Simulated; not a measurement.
# Se4Tl2In2, PBE: a self-consistent calculation at fixed positions

Program: an electronic-structure code (development build), plane waves with its own PAW datasets. The cell is a known structure type with other elements put in, then strained and with its atoms displaced. It was generated, and needn't be a real material.

## Input

Lengths are in Å, energies in eV and positions fractional. Keys for the starting density, mixing and convergence are left out.

```yaml
crystal:
  lattice:
    - [3.927812, 0.008186, -0.003957]
    - [-1.956817, 3.375881, 0.001316]
    - [-0.015373, -0.00297, 15.465698]
  atoms:
    - { symbol: Se, position: [0.351756, 0.695441, 0.594036] }
    - { symbol: Se, position: [0.652905, 0.330109, 0.095583] }
    - { symbol: Se, position: [0.3585, 0.688522, 0.902769] }
    - { symbol: Se, position: [0.672559, 0.310544, 0.405535] }
    - { symbol: Tl, position: [0.322386, 0.667205, 0.246397] }
    - { symbol: Tl, position: [0.625271, 0.312045, 0.755633] }
    - { symbol: In, position: [0.988121, 0.987277, 0.005486] }
    - { symbol: In, position: [0.003816, 0.003655, 0.501393] }
kpoints:
  mp_grid: { grid: [5, 5, 2], shift: [0.0, 0.0, 0.0] }
magnetization:
  spin_polarized: false
scf:
  occupations: { method: fermi_dirac }
  lower_state_search: "off"
hamiltonian:
  pseudopotentials: { kind: paw }
  xc: pbe
basis:
  ecutwfc: 420
```

## Result

- Free energy: -55963.6903 eV per cell, -6995.4613 eV per atom (its zero depends on the PAW datasets)
- Energy extrapolated to zero smearing: -55963.6849 eV per cell
- Valence electrons: 116
- k-points at the start of the run: 26
- Spin: not polarised

Electrons near each atom are the smooth valence density's integral over a sphere (radii in Å: Se 1.40, Tl 1.40, In 1.40). The spheres may overlap, only waves up to 11 Å⁻¹ are summed, and the values aren't ionic charges.

| Atom | Electrons |
|---|---|
| Se 1 | 15.07 |
| Se 2 | 15.11 |
| Se 3 | 15.04 |
| Se 4 | 15.06 |
| Tl 5 | 11.17 |
| Tl 6 | 11.18 |
| In 7 | 11.49 |
| In 8 | 11.51 |

Long-wave Fourier components of the smooth valence density, as the integral over the cell of the density times exp(-iG·r), in electrons:

| h k l | d, Å | Re | Im |
|---|---|---|---|
| 0 0 1 | 15.466 | 0.47 | -0.22 |
| 0 0 2 | 7.733 | 22.2 | -0.54 |
| 0 0 3 | 5.155 | -2.89 | -0.82 |
| 0 0 4 | 3.866 | -1.83 | -2.44 |
| 1 0 0 | 3.402 | -19.1 | 0.42 |
| 1 -1 0 | 3.390 | -15.8 | -0.22 |
| 0 1 0 | 3.380 | -8.72 | 0.77 |
| 1 0 -1 | 3.324 | -10.8 | 4.05 |
| 1 0 1 | 3.321 | 7.73 | -2.97 |
| 1 -1 -1 | 3.312 | 11.3 | -2.51 |
| 1 -1 1 | 3.310 | -6.15 | 0.34 |
| 0 1 -1 | 3.302 | 8.73 | -0.58 |
| 0 1 1 | 3.302 | -12.0 | 2.57 |
| 1 0 -2 | 3.116 | 15.9 | 2.59 |

This state isn't known to be the ground state.
